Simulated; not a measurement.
# H4Rb4Os6Mo2, LDA: a self-consistent calculation at fixed positions

Program: an electronic-structure code (development build), plane waves with its own PAW datasets. The cell is a known structure type with other elements put in, at an estimated volume. It was generated, and needn't be a real material.

## Input

Lengths are in Å, energies in eV and positions fractional. Keys for the starting density, mixing and convergence are left out.

```yaml
crystal:
  lattice:
    - [10.542933, 0.0, 0.0]
    - [0.0, 4.443338, 0.0]
    - [0.0, 0.0, 7.896348]
  atoms:
    - { symbol: H, position: [0.117324, 0.215257, 0.041424] }
    - { symbol: H, position: [0.382676, 0.784743, 0.541424] }
    - { symbol: H, position: [0.882676, 0.215257, 0.041424] }
    - { symbol: H, position: [0.617324, 0.784743, 0.541424] }
    - { symbol: Rb, position: [0.2487, 0.2325, 0.1954] }
    - { symbol: Rb, position: [0.2513, 0.7675, 0.6954] }
    - { symbol: Rb, position: [0.7513, 0.2325, 0.1954] }
    - { symbol: Rb, position: [0.7487, 0.7675, 0.6954] }
    - { symbol: Os, position: [0.0, 0.748, 0.213] }
    - { symbol: Os, position: [0.5, 0.252, 0.713] }
    - { symbol: Os, position: [0.0, 0.274, 0.49] }
    - { symbol: Os, position: [0.5, 0.726, 0.99] }
    - { symbol: Os, position: [0.0, 0.256, 0.919] }
    - { symbol: Os, position: [0.5, 0.744, 0.419] }
    - { symbol: Mo, position: [0.0, 0.3215, 0.25] }
    - { symbol: Mo, position: [0.5, 0.6785, 0.75] }
kpoints:
  mp_grid: { grid: [2, 4, 3], shift: [0.0, 0.5, 0.5] }
magnetization:
  spin_polarized: false
scf:
  occupations: { method: fermi_dirac }
  lower_state_search: "off"
hamiltonian:
  pseudopotentials: { kind: paw }
  xc: lda
basis:
  ecutwfc: 420
```

## Result

- Free energy: -89103.6915 eV per cell, -5568.9807 eV per atom (its zero depends on the PAW datasets)
- Energy extrapolated to zero smearing: -89103.4872 eV per cell
- Valence electrons: 164
- k-points at the start of the run: 8
- Spin: not polarised

Electrons near each atom are the smooth valence density's integral over a sphere (radii in Å: H 0.66, Rb 1.40, Os 1.40, Mo 1.40). The spheres may overlap, only waves up to 11 Å⁻¹ are summed, and the values aren't ionic charges.

| Atom | Electrons |
|---|---|
| H 1 | 0.80 |
| H 2 | 0.80 |
| H 3 | 0.80 |
| H 4 | 0.80 |
| Rb 5 | 7.60 |
| Rb 6 | 7.60 |
| Rb 7 | 7.60 |
| Rb 8 | 7.60 |
| Os 9 | 15.72 |
| Os 10 | 15.72 |
| Os 11 | 15.60 |
| Os 12 | 15.60 |
| Os 13 | 14.90 |
| Os 14 | 14.90 |
| Mo 15 | 15.37 |
| Mo 16 | 15.37 |

Long-wave Fourier components of the smooth valence density, as its integral over the cell times exp(-iG·r), in electrons:

| h k l | d, Å | Re | Im |
|---|---|---|---|
| 1 0 1 | 6.320 | 5.69 | -40.4 |
| 1 0 -1 | 6.320 | 5.69 | 40.4 |
| 2 0 0 | 5.271 | 75.8 | 0.00 |
| 0 1 0 | 4.443 | -10.7 | 0.00 |
| 1 1 0 | 4.095 | 0.00 | -43.1 |
| 1 -1 0 | 4.095 | 0.00 | 43.1 |
| 0 0 2 | 3.948 | -19.1 | -3.24 |
| 0 1 1 | 3.872 | -7.16 | -2.29 |
| 0 1 -1 | 3.872 | 7.16 | -2.29 |
| 1 1 1 | 3.635 | 2.88 | 8.18 |
| 1 1 -1 | 3.635 | 2.88 | -8.18 |
| 1 -1 1 | 3.635 | 2.88 | 8.18 |
| 1 -1 -1 | 3.635 | 2.88 | -8.18 |
| 2 1 0 | 3.397 | -13.8 | 0.00 |

This state isn't known to be the ground state.
